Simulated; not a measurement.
# ReO6Sr2Be, PBE: a self-consistent calculation at fixed positions

Program: an electronic-structure code (development build), plane waves with its own PAW datasets. The cell is a known structure type with other elements put in, at an estimated volume. It was generated, and needn't be a real material.

## Input

Lengths are in Å, energies in eV and positions fractional. Keys for the starting density, mixing and convergence are left out.

```yaml
crystal:
  lattice:
    - [0.0, 5.496817, 0.0]
    - [5.496817, 0.0, 0.0]
    - [2.748408, 2.748408, -3.944041]
  atoms:
    - { symbol: Re, position: [0.5, 0.5, 0.0] }
    - { symbol: O, position: [0.257, 0.257, 0.486] }
    - { symbol: O, position: [0.743, 0.743, 0.514] }
    - { symbol: O, position: [0.2238, 0.2934, 0.0] }
    - { symbol: O, position: [0.2934, 0.7762, 0.0] }
    - { symbol: O, position: [0.7762, 0.7066, 0.0] }
    - { symbol: O, position: [0.7066, 0.2238, 0.0] }
    - { symbol: Sr, position: [0.75, 0.25, 0.5] }
    - { symbol: Sr, position: [0.25, 0.75, 0.5] }
    - { symbol: Be, position: [0.0, 0.0, 0.0] }
kpoints:
  mp_grid: { grid: [4, 4, 5], shift: [0.0, 0.0, 0.0] }
magnetization:
  spin_polarized: false
scf:
  occupations: { method: fermi_dirac, width: 0.0142 }
  lower_state_search: "off"
hamiltonian:
  pseudopotentials: { kind: paw }
  xc: pbe
basis:
  ecutwfc: 420
```

## Result

- Free energy: -21461.5010 eV per cell, -2146.1501 eV per atom (its zero depends on the PAW datasets)
- Energy extrapolated to zero smearing: -21461.4984 eV per cell
- Valence electrons: 73
- k-points at the start of the run: 42
- Spin: not polarised

Electrons near each atom are the smooth valence density's integral over a sphere (radii in Å: Re 1.40, O 0.95, Sr 1.40, Be 1.31). The spheres may overlap, only waves up to 11 Å⁻¹ are summed, and the values aren't ionic charges.

| Atom | Electrons |
|---|---|
| Re 1 | 14.90 |
| O 2 | 5.73 |
| O 3 | 5.73 |
| O 4 | 5.75 |
| O 5 | 5.74 |
| O 6 | 5.75 |
| O 7 | 5.74 |
| Sr 8 | 8.08 |
| Sr 9 | 8.08 |
| Be 10 | 1.78 |

Long-wave Fourier components of the smooth valence density, as its integral over the cell times exp(-iG·r), in electrons:

| h k l | d, Å | Re | Im |
|---|---|---|---|
| 0 1 0 | 4.510 | -11.6 | 0.00 |
| 0 1 1 | 4.510 | -11.6 | 0.00 |
| 1 0 0 | 4.510 | -11.6 | 0.00 |
| 1 0 1 | 4.510 | -11.6 | 0.00 |
| 0 0 1 | 3.944 | 8.97 | 0.00 |
| 1 -1 0 | 3.887 | 7.97 | 0.00 |
| 1 1 1 | 3.887 | 7.97 | 0.00 |
| 1 1 0 | 2.768 | 6.72 | 0.00 |
| 1 1 2 | 2.768 | 6.72 | 0.00 |
| 1 -1 1 | 2.768 | 6.72 | 0.00 |
| 1 -1 -1 | 2.768 | 6.72 | 0.00 |
| 0 2 1 | 2.748 | 9.08 | 0.00 |
| 2 0 1 | 2.748 | 9.08 | 0.00 |
| 0 1 2 | 2.372 | -5.69 | 0.00 |

This state isn't known to be the ground state.
